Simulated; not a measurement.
# Ge4Fe6, PBE: a self-consistent calculation at fixed positions

Program: an electronic-structure code (development build), plane waves with its own PAW datasets. The cell is a crystal's, with a point defect. It was generated, and needn't be a real material.

## Input

Lengths are in Å, energies in eV and positions fractional. Keys for the starting density, mixing and convergence are left out.

```yaml
crystal:
  lattice:
    - [4.944681, -0.114968, -0.168135]
    - [-2.571906, 4.391598, -0.014]
    - [-0.152026, -3.0365, 6.460418]
  atoms:
    - { symbol: Ge, position: [0.316036, 0.682956, 0.007859] }
    - { symbol: Ge, position: [0.693669, 0.349735, 0.018883] }
    - { symbol: Fe, position: [0.574433, 0.652383, 0.281597] }
    - { symbol: Fe, position: [0.60606, 0.174261, 0.276624] }
    - { symbol: Fe, position: [0.118152, 0.719578, 0.276972] }
    - { symbol: Fe, position: [0.393687, 0.28753, 0.664222] }
    - { symbol: Fe, position: [0.834857, 0.232321, 0.680939] }
    - { symbol: Fe, position: [0.411018, 0.769665, 0.669975] }
    - { symbol: Ge, position: [0.139805, 0.253892, 0.377102] }
    - { symbol: Ge, position: [0.882898, 0.743879, 0.612205] }
kpoints:
  mp_grid: { grid: [5, 5, 3], shift: [0.0, 0.5, 0.5] }
magnetization:
  spin_polarized: false
scf:
  occupations: { method: fermi_dirac }
  lower_state_search: "off"
hamiltonian:
  pseudopotentials: { kind: paw }
  xc: pbe
basis:
  ecutwfc: 420
```

## Result

- Free energy: -44059.8792 eV per cell, -4405.9879 eV per atom (its zero depends on the PAW datasets)
- Energy extrapolated to zero smearing: -44059.5435 eV per cell
- Valence electrons: 152
- k-points at the start of the run: 38
- Spin: not polarised

Electrons near each atom are the smooth valence density's integral over a sphere (radii in Å: Ge 1.40, Fe 1.40). The spheres may overlap, only waves up to 11 Å⁻¹ are summed, and the values aren't ionic charges.

| Atom | Electrons |
|---|---|
| Ge 1 | 13.57 |
| Ge 2 | 13.60 |
| Fe 3 | 16.19 |
| Fe 4 | 16.41 |
| Fe 5 | 16.53 |
| Fe 6 | 16.08 |
| Fe 7 | 16.10 |
| Fe 8 | 16.23 |
| Ge 9 | 13.49 |
| Ge 10 | 13.29 |

Long-wave Fourier components of the smooth valence density, as its integral over the cell times exp(-iG·r), in electrons:

| h k l | d, Å | Re | Im |
|---|---|---|---|
| 0 0 1 | 6.378 | -22.2 | -7.38 |
| 1 -1 0 | 4.302 | -17.9 | 0.66 |
| 0 1 -1 | 4.265 | -17.3 | -0.88 |
| 1 0 0 | 4.031 | -20.2 | 0.52 |
| 1 0 -1 | 3.967 | -7.14 | 1.76 |
| 1 -1 1 | 3.925 | -26.4 | 0.08 |
| 0 1 0 | 3.873 | -15.5 | 0.30 |
| 1 -1 -1 | 3.292 | -12.9 | -5.13 |
| 0 1 -2 | 3.288 | -12.5 | -1.23 |
| 0 0 2 | 3.189 | -31.5 | -20.5 |
| 1 0 1 | 3.034 | -9.99 | 2.75 |
| 1 0 -2 | 2.952 | 0.43 | -10.9 |
| 1 -1 2 | 2.829 | -2.19 | 4.01 |
| 0 1 1 | 2.801 | -1.37 | 7.63 |

This state isn't known to be the ground state.
